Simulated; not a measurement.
# Ca2IP, a composed functional: a self-consistent calculation at fixed positions

Program: an electronic-structure code (development build), plane waves with its own PAW datasets. The cell is strained, with displaced atoms. It was generated, and needn't be a real material.

## Input

Lengths are in Å, energies in eV and positions fractional. Keys for the starting density, mixing and convergence are left out.

```yaml
crystal:
  lattice:
    - [4.399419, -0.032681, -0.055962]
    - [-2.228012, 3.771906, 0.027217]
    - [-2.305183, 1.266682, 7.393646]
  atoms:
    - { symbol: Ca, position: [0.163372, 0.730934, 0.685323] }
    - { symbol: Ca, position: [0.766664, 0.202376, 0.319893] }
    - { symbol: I, position: [0.039643, 0.037966, 0.989531] }
    - { symbol: P, position: [0.507064, 0.411995, 0.525271] }
kpoints:
  mp_grid: { grid: [3, 3, 2], shift: [0, 0, 0] }
magnetization:
  spin_polarized: false
scf:
  occupations: { method: cold, width: 0.0217 }
hamiltonian:
  pseudopotentials: { kind: paw }
  xc: { exchange: pbe, correlation: pbe, exx: { coeff: 0.446 } }
basis:
  ecutwfc: 420
```

## Result

The hybrid ran on the mesh above. Its free energy and density were then corrected to a 5×5×3 mesh, by adding the change that a PBE run showed between the two meshes.

- Free energy: -11919.8390 eV per cell, -2979.9597 eV per atom (its zero depends on the PAW datasets)
- Valence electrons: 42
- k-points at the start of the run: 10
- Spin: not polarised

Electrons near each atom are the smooth valence density's integral over a sphere (radii in Å: Ca 1.40, I 1.40, P 1.39). The spheres may overlap, only waves up to 11 Å⁻¹ are summed, and the values aren't ionic charges.

| Atom | Electrons |
|---|---|
| Ca 1 | 8.49 |
| Ca 2 | 8.33 |
| I 3 | 15.16 |
| P 4 | 4.63 |

Long-wave Fourier components of the smooth valence density, as the integral over the cell of the density times exp(-iG·r), in electrons:

| h k l | d, Å | Re | Im |
|---|---|---|---|
| 0 0 1 | 7.364 | 3.75 | 1.88 |
| 1 -1 -1 | 3.778 | 9.51 | 0.40 |
| 1 0 0 | 3.703 | 12.7 | -1.93 |
| 0 1 0 | 3.703 | 10.3 | -4.06 |
| 0 0 2 | 3.682 | 5.88 | 0.97 |
| 1 0 -1 | 3.593 | 1.46 | -6.31 |
| 1 -1 0 | 3.586 | 2.24 | -1.78 |
| 0 1 1 | 3.555 | 2.12 | -3.29 |
| 1 -1 -2 | 3.175 | 23.1 | -1.69 |
| 0 1 -1 | 3.106 | 21.2 | 0.46 |
| 1 0 1 | 3.082 | 20.2 | -0.62 |
| 1 0 -2 | 2.901 | 12.8 | -2.73 |
| 0 1 2 | 2.860 | 15.4 | -0.15 |
| 1 -1 1 | 2.859 | 16.5 | 1.56 |

This state isn't known to be the ground state.
